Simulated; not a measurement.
# Sn8Sc, a composed functional: a self-consistent calculation at fixed positions

Program: an electronic-structure code (development build), plane waves with its own PAW datasets. The system is an isolated atom, molecule or cluster in a periodic box.

## Input

Lengths are in Å, energies in eV and positions fractional. Keys for the starting density, mixing and convergence are left out.

```yaml
crystal:
  lattice:
    - [15.1897, 0.0, 0.0]
    - [0.0, 15.1897, 0.0]
    - [0.0, 0.0, 15.1897]
  atoms:
    - { symbol: Sn, position: [0.362518128, 0.362518128, 0.53064633] }
    - { symbol: Sn, position: [0.637481872, 0.362518128, 0.53064633] }
    - { symbol: Sn, position: [0.5, 0.362518128, 0.345558627] }
    - { symbol: Sn, position: [0.362518128, 0.637481872, 0.53064633] }
    - { symbol: Sn, position: [0.362518128, 0.5, 0.345558627] }
    - { symbol: Sc, position: [0.5, 0.5, 0.5] }
    - { symbol: Sn, position: [0.637481872, 0.637481872, 0.53064633] }
    - { symbol: Sn, position: [0.637481872, 0.5, 0.345558627] }
    - { symbol: Sn, position: [0.5, 0.637481872, 0.345558627] }
kpoints:
  mp_grid: { grid: [1, 1, 1], shift: [0.0, 0.0, 0.0] }
magnetization:
  spin_polarized: true
scf:
  occupations: { method: gaussian, width: 0.023 }
hamiltonian:
  pseudopotentials: { kind: paw }
  xc: { exchange: r2scan, correlation: pbesol }
basis:
  ecutwfc: 500
```

## Result

- Free energy: -50516.5492 eV per cell, -5612.9499 eV per atom (its zero depends on the PAW datasets)
- Energy extrapolated to zero smearing: -50516.5492 eV per cell
- Valence electrons: 123
- k-points at the start of the run: 1 (the crystal's symmetry wasn't imposed)
- Spin: collinear
- Total spin moment of the cell: about 1.0 μB

Electrons near each atom are the smooth valence density's integral over a sphere (radii in Å: Sn 1.40, Sc 1.40). The spheres may overlap, only waves up to 11 Å⁻¹ are summed, and the values aren't ionic charges. The spin moments are the program's own, from other spheres that don't overlap.

| Atom | Electrons | Spin moment, μB |
|---|---|---|
| Sn 1 | 12.00 | -0.30 |
| Sn 2 | 12.00 | 0.28 |
| Sn 3 | 12.11 | -0.06 |
| Sn 4 | 12.00 | 0.28 |
| Sn 5 | 12.11 | -0.06 |
| Sc 6 | 9.46 | 0.37 |
| Sn 7 | 12.00 | 0.20 |
| Sn 8 | 12.11 | -0.09 |
| Sn 9 | 12.11 | -0.09 |

Long-wave Fourier components of the smooth valence density, as its integral over the cell times exp(-iG·r), in electrons:

| h k l | d, Å | Re | Im |
|---|---|---|---|
| 0 0 1 | 15.190 | -94.9 | -34.7 |
| 0 1 0 | 15.190 | -91.0 | -0.01 |
| 1 0 0 | 15.190 | -91.0 | -0.01 |
| 0 1 1 | 10.741 | 68.9 | 29.6 |
| 0 1 -1 | 10.741 | 68.9 | -29.6 |
| 1 0 1 | 10.741 | 68.9 | 29.6 |
| 1 0 -1 | 10.741 | 68.9 | -29.6 |
| 1 1 0 | 10.741 | 67.3 | 0.03 |
| 1 -1 0 | 10.741 | 67.3 | 0.00 |
| 1 1 1 | 8.770 | -50.5 | -23.6 |
| 1 1 -1 | 8.770 | -50.5 | 23.6 |
| 1 -1 1 | 8.770 | -50.5 | -23.6 |
| 1 -1 -1 | 8.770 | -50.5 | 23.6 |
| 0 0 2 | 7.595 | 38.3 | 28.2 |

This state isn't known to be the ground state.
